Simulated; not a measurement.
# Hf2Ga6, r2SCAN with spin-orbit coupling: a self-consistent calculation at fixed positions

Program: an electronic-structure code (development build), plane waves with its own PAW datasets. The cell is strained, with displaced atoms. It was generated, and needn't be a real material.

## Input

Lengths are in Å, energies in eV and positions fractional. Keys for the starting density, mixing and convergence are left out.

```yaml
crystal:
  lattice:
    - [-1.917311, 5.75097, 4.246583]
    - [3.881026, -0.034693, 0.064662]
    - [1.847925, 1.829894, -4.164124]
  atoms:
    - { symbol: Hf, position: [0.002408, 0.026236, 0.014026] }
    - { symbol: Hf, position: [0.483326, 0.026078, 0.488019] }
    - { symbol: Ga, position: [0.250997, 0.54108, 0.202969] }
    - { symbol: Ga, position: [0.741169, 0.556051, 0.733055] }
    - { symbol: Ga, position: [0.390822, 0.200138, 0.88275] }
    - { symbol: Ga, position: [0.905108, 0.202713, 0.393283] }
    - { symbol: Ga, position: [0.111119, 0.724958, 0.632553] }
    - { symbol: Ga, position: [0.617694, 0.729744, 0.137849] }
kpoints:
  mp_grid: { grid: [3, 5, 4], shift: [0.0, 0.0, 0.0] }
magnetization:
  noncollinear: true
  spin_orbit: true
scf:
  occupations: { method: fermi_dirac }
hamiltonian:
  pseudopotentials: { kind: paw_fr }
  xc: r2scan
basis:
  ecutwfc: 500
```

## Result

- Free energy: -54143.5751 eV per cell, -6767.9469 eV per atom (its zero depends on the PAW datasets)
- Energy extrapolated to zero smearing: -54143.5345 eV per cell
- Valence electrons: 130
- k-points at the start of the run: 31
- Spin: spinor wavefunctions, with every site's spin moment under 0.01 μB

Electrons near each atom are the smooth valence density's integral over a sphere (radii in Å: Hf 1.40, Ga 1.40). The spheres may overlap, only waves up to 11 Å⁻¹ are summed, and the values aren't ionic charges.

| Atom | Electrons |
|---|---|
| Hf 1 | 24.27 |
| Hf 2 | 24.23 |
| Ga 3 | 12.49 |
| Ga 4 | 12.31 |
| Ga 5 | 12.40 |
| Ga 6 | 12.40 |
| Ga 7 | 12.41 |
| Ga 8 | 12.33 |

Long-wave Fourier components of the smooth valence density, as its integral over the cell times exp(-iG·r), in electrons:

| h k l | d, Å | Re | Im |
|---|---|---|---|
| 1 0 0 | 6.972 | 0.37 | -3.38 |
| 0 0 1 | 4.465 | 1.23 | -2.80 |
| 1 0 -1 | 4.214 | 20.1 | -2.97 |
| 0 1 0 | 3.571 | 22.4 | 0.26 |
| 2 0 0 | 3.486 | 26.4 | 1.72 |
| 1 -1 -1 | 3.478 | 11.2 | 7.03 |
| 1 0 1 | 3.427 | 14.0 | -2.33 |
| 1 -1 0 | 3.421 | 2.67 | -1.56 |
| 0 1 1 | 3.332 | -2.33 | -2.47 |
| 2 0 -1 | 3.107 | -3.53 | -0.43 |
| 1 1 0 | 2.981 | -1.64 | -2.43 |
| 2 -1 -1 | 2.931 | 2.97 | -0.80 |
| 2 -1 0 | 2.736 | 15.9 | 24.0 |
| 1 1 1 | 2.686 | 14.6 | -9.21 |

This state isn't known to be the ground state.
